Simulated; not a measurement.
# Si2Rh2Y, PBEsol: a self-consistent calculation at fixed positions

Program: an electronic-structure code (development build), plane waves with its own PAW datasets. The cell is a known structure type with other elements put in, at an estimated volume. It was generated, and needn't be a real material.

## Input

Lengths are in Å, energies in eV and positions fractional. Keys for the starting density, mixing and convergence are left out.

```yaml
crystal:
  lattice:
    - [0.0, 4.002364, 0.0]
    - [4.002364, 0.0, 0.0]
    - [2.001182, 2.001182, -4.827301]
  atoms:
    - { symbol: Si, position: [0.37, 0.37, 0.26] }
    - { symbol: Si, position: [0.63, 0.63, 0.74] }
    - { symbol: Rh, position: [0.75, 0.25, 0.5] }
    - { symbol: Rh, position: [0.25, 0.75, 0.5] }
    - { symbol: "Y", position: [0.0, 0.0, 0.0] }
kpoints:
  mp_grid: { grid: [5, 5, 4], shift: [0.0, 0.0, 0.0] }
magnetization:
  spin_polarized: false
scf:
  occupations: { method: fermi_dirac }
  lower_state_search: "off"
hamiltonian:
  pseudopotentials: { kind: paw }
  xc: pbesol
basis:
  ecutwfc: 420
```

## Result

- Free energy: -17721.2719 eV per cell, -3544.2544 eV per atom (its zero depends on the PAW datasets)
- Energy extrapolated to zero smearing: -17721.2330 eV per cell
- Valence electrons: 53
- k-points at the start of the run: 33
- Spin: not polarised

Electrons near each atom are the smooth valence density's integral over a sphere (radii in Å: Si 1.40, Rh 1.40, Y 1.40). The spheres may overlap, only waves up to 11 Å⁻¹ are summed, and the values aren't ionic charges.

| Atom | Electrons |
|---|---|
| Si 1 | 4.16 |
| Si 2 | 4.16 |
| Rh 3 | 16.81 |
| Rh 4 | 16.81 |
| Y 5 | 8.94 |

Long-wave Fourier components of the smooth valence density, as its integral over the cell times exp(-iG·r), in electrons:

| h k l | d, Å | Re | Im |
|---|---|---|---|
| 0 0 1 | 4.827 | -20.5 | 0.00 |
| 0 1 0 | 3.697 | 4.11 | 0.00 |
| 0 1 1 | 3.697 | 4.11 | 0.00 |
| 1 0 0 | 3.697 | 4.11 | 0.00 |
| 1 0 1 | 3.697 | 4.11 | 0.00 |
| 1 1 1 | 2.830 | -13.7 | 0.00 |
| 1 -1 0 | 2.830 | -13.7 | 0.00 |
| 0 1 2 | 2.508 | 5.02 | 0.00 |
| 0 1 -1 | 2.508 | 5.02 | 0.00 |
| 1 0 2 | 2.508 | 5.02 | 0.00 |
| 1 0 -1 | 2.508 | 5.02 | 0.00 |
| 1 1 0 | 2.442 | 21.3 | 0.00 |
| 1 1 2 | 2.442 | 21.3 | 0.00 |
| 1 -1 1 | 2.442 | 21.3 | 0.00 |

This state isn't known to be the ground state.
